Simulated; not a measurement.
# BiAgTe2Pt, r2SCAN: a self-consistent calculation at fixed positions

Program: an electronic-structure code (development build), plane waves with its own PAW datasets. The cell is a crystal's, with a point defect. It was generated, and needn't be a real material.

## Input

Lengths are in Å, energies in eV and positions fractional. Keys for the starting density, mixing and convergence are left out.

```yaml
crystal:
  lattice:
    - [4.501174, -0.000393, -0.000328]
    - [-2.250927, 3.900986, 5.2e-05]
    - [-2.251234, 1.300247, 7.314643]
  atoms:
    - { symbol: Bi, position: [0.475725, 0.482205, 0.503384] }
    - { symbol: Ag, position: [0.029109, 0.044705, 0.958282] }
    - { symbol: Te, position: [0.277107, 0.762146, 0.77563] }
    - { symbol: Te, position: [0.810896, 0.292782, 0.264161] }
    - { symbol: Pt, position: [0.923665, 0.113297, 0.665221] }
kpoints:
  mp_grid: { grid: [5, 5, 3], shift: [0.5, 0.5, 0.5] }
magnetization:
  spin_polarized: false
scf:
  occupations: { method: cold, width: 0.0691 }
  lower_state_search: "off"
hamiltonian:
  pseudopotentials: { kind: paw }
  xc: r2scan
basis:
  ecutwfc: 500
```

## Result

- Free energy: -46539.2032 eV per cell, -9307.8406 eV per atom (its zero depends on the PAW datasets)
- Energy extrapolated to zero smearing: -46539.2032 eV per cell
- Valence electrons: 84
- k-points at the start of the run: 38
- Spin: not polarised

Electrons near each atom are the smooth valence density's integral over a sphere (radii in Å: Bi 1.40, Ag 1.40, Te 1.40, Pt 1.40). The spheres may overlap, only waves up to 11 Å⁻¹ are summed, and the values aren't ionic charges.

| Atom | Electrons |
|---|---|
| Bi 1 | 12.85 |
| Ag 2 | 18.47 |
| Te 3 | 14.23 |
| Te 4 | 14.10 |
| Pt 5 | 17.58 |

Long-wave Fourier components of the smooth valence density, as its integral over the cell times exp(-iG·r), in electrons:

| h k l | d, Å | Re | Im |
|---|---|---|---|
| 0 0 1 | 7.314 | -3.47 | 18.8 |
| 0 1 0 | 3.841 | 12.1 | -13.3 |
| 1 -1 -1 | 3.839 | 11.6 | -13.4 |
| 1 0 0 | 3.838 | 18.7 | 1.34 |
| 0 1 1 | 3.675 | 5.15 | 19.6 |
| 1 -1 0 | 3.674 | 6.67 | 16.0 |
| 1 0 -1 | 3.674 | 0.06 | -14.1 |
| 0 0 2 | 3.657 | -5.54 | 1.02 |
| 0 1 -1 | 3.179 | 28.1 | -10.3 |
| 1 -1 -2 | 3.178 | 28.3 | -3.35 |
| 1 0 1 | 3.178 | 29.7 | 0.55 |
| 0 1 2 | 2.916 | -5.15 | -1.30 |
| 1 0 -2 | 2.915 | -10.2 | -3.63 |
| 1 -1 1 | 2.915 | -7.03 | 2.83 |

This state isn't known to be the ground state.
